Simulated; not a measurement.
# F18Mn3Rb6Na3, r2SCAN: a self-consistent calculation at fixed positions

Program: an electronic-structure code (development build), plane waves with its own PAW datasets. The cell is a slab in vacuum. It was generated, and needn't be a real material.

## Input

Lengths are in Å, energies in eV and positions fractional. Keys for the starting density, mixing and convergence are left out.

```yaml
crystal:
  lattice:
    - [6.380104, 0.0, 0.0]
    - [-0.126016, 8.475009, 0.0]
    - [0.0, 0.0, 21.476239]
  atoms:
    - { symbol: F, position: [0.38801, 0.383343, 0.04531] }
    - { symbol: F, position: [0.869277, 0.893818, 0.182552] }
    - { symbol: F, position: [0.367994, 0.396364, 0.326759] }
    - { symbol: F, position: [0.340331, 0.8966, 0.038683] }
    - { symbol: F, position: [0.844447, 0.409576, 0.172849] }
    - { symbol: F, position: [0.333421, 0.905786, 0.314714] }
    - { symbol: Mn, position: [0.609801, 0.386177, 0.107454] }
    - { symbol: Mn, position: [0.092862, 0.900457, 0.253327] }
    - { symbol: Mn, position: [0.585334, 0.405746, 0.391181] }
    - { symbol: Rb, position: [0.121026, 0.13254, 0.112744] }
    - { symbol: Rb, position: [0.600777, 0.640694, 0.250229] }
    - { symbol: Rb, position: [0.111967, 0.147283, 0.395237] }
    - { symbol: Rb, position: [0.107667, 0.625867, 0.113775] }
    - { symbol: Rb, position: [0.61475, 0.132841, 0.246379] }
    - { symbol: Rb, position: [0.0985, 0.646755, 0.388613] }
    - { symbol: F, position: [0.619905, 0.61171, 0.110119] }
    - { symbol: F, position: [0.103407, 0.125446, 0.251846] }
    - { symbol: F, position: [0.605759, 0.626812, 0.389154] }
    - { symbol: F, position: [0.859286, 0.39178, 0.049222] }
    - { symbol: F, position: [0.325976, 0.894186, 0.183189] }
    - { symbol: F, position: [0.842127, 0.396365, 0.328803] }
    - { symbol: F, position: [0.623961, 0.173781, 0.111146] }
    - { symbol: F, position: [0.102288, 0.679703, 0.250245] }
    - { symbol: F, position: [0.598689, 0.200661, 0.390205] }
    - { symbol: F, position: [0.885378, 0.881799, 0.033785] }
    - { symbol: F, position: [0.407241, 0.380337, 0.171173] }
    - { symbol: F, position: [0.893058, 0.905786, 0.321875] }
    - { symbol: Na, position: [0.614929, 0.891327, 0.112732] }
    - { symbol: Na, position: [0.128108, 0.411853, 0.250886] }
    - { symbol: Na, position: [0.609112, 0.902937, 0.393435] }
kpoints:
  mp_grid: { grid: [3, 2, 1], shift: [0.5, 0.0, 0.0] }
magnetization:
  spin_polarized: false
scf:
  occupations: { method: gaussian, width: 0.073 }
  lower_state_search: "off"
hamiltonian:
  pseudopotentials: { kind: paw }
  xc: r2scan
basis:
  ecutwfc: 500
```

## Result

- Free energy: -50438.2756 eV per cell, -1681.2759 eV per atom (its zero depends on the PAW datasets)
- Energy extrapolated to zero smearing: -50438.1421 eV per cell
- Valence electrons: 252
- k-points at the start of the run: 4
- Spin: not polarised

Electrons near each atom are the smooth valence density's integral over a sphere (radii in Å: F 0.96, Mn 1.40, Rb 1.40, Na 1.40). The spheres may overlap, only waves up to 11 Å⁻¹ are summed, and the values aren't ionic charges.

| Atom | Electrons |
|---|---|
| F 1 | 6.62 |
| F 2 | 6.70 |
| F 3 | 6.72 |
| F 4 | 6.55 |
| F 5 | 6.70 |
| F 6 | 6.71 |
| Mn 7 | 15.19 |
| Mn 8 | 14.89 |
| Mn 9 | 15.14 |
| Rb 10 | 7.45 |
| Rb 11 | 7.45 |
| Rb 12 | 7.44 |
| Rb 13 | 7.46 |
| Rb 14 | 7.45 |
| Rb 15 | 7.44 |
| F 16 | 6.69 |
| F 17 | 6.73 |
| F 18 | 6.76 |
| F 19 | 6.62 |
| F 20 | 6.69 |
| F 21 | 6.69 |
| F 22 | 6.72 |
| F 23 | 6.75 |
| F 24 | 6.79 |
| F 25 | 6.53 |
| F 26 | 6.73 |
| F 27 | 6.73 |
| Na 28 | 8.32 |
| Na 29 | 8.29 |
| Na 30 | 8.18 |

Long-wave Fourier components of the smooth valence density, as the integral over the cell of the density times exp(-iG·r), in electrons:

| h k l | d, Å | Re | Im |
|---|---|---|---|
| 0 0 1 | 21.476 | 26.9 | -183 |
| 0 0 2 | 10.738 | -43.0 | -13.4 |
| 0 1 0 | 8.475 | -6.90 | -5.57 |
| 0 1 1 | 7.883 | -0.64 | 1.56 |
| 0 1 -1 | 7.883 | 2.34 | -2.55 |
| 0 0 3 | 7.159 | 18.8 | -46.3 |
| 0 1 2 | 6.653 | -12.4 | -8.32 |
| 0 1 -2 | 6.653 | -8.39 | -9.00 |
| 1 0 0 | 6.379 | -15.0 | 12.2 |
| 1 0 1 | 6.115 | 4.05 | 5.80 |
| 1 0 -1 | 6.115 | -2.03 | -1.09 |
| 1 0 2 | 5.484 | -19.3 | 17.7 |
| 1 0 -2 | 5.484 | -26.7 | 17.9 |
| 0 1 3 | 5.469 | -17.3 | 24.3 |

This state isn't known to be the ground state. Spin polarisation was switched off, and a magnetic state may lie much lower.
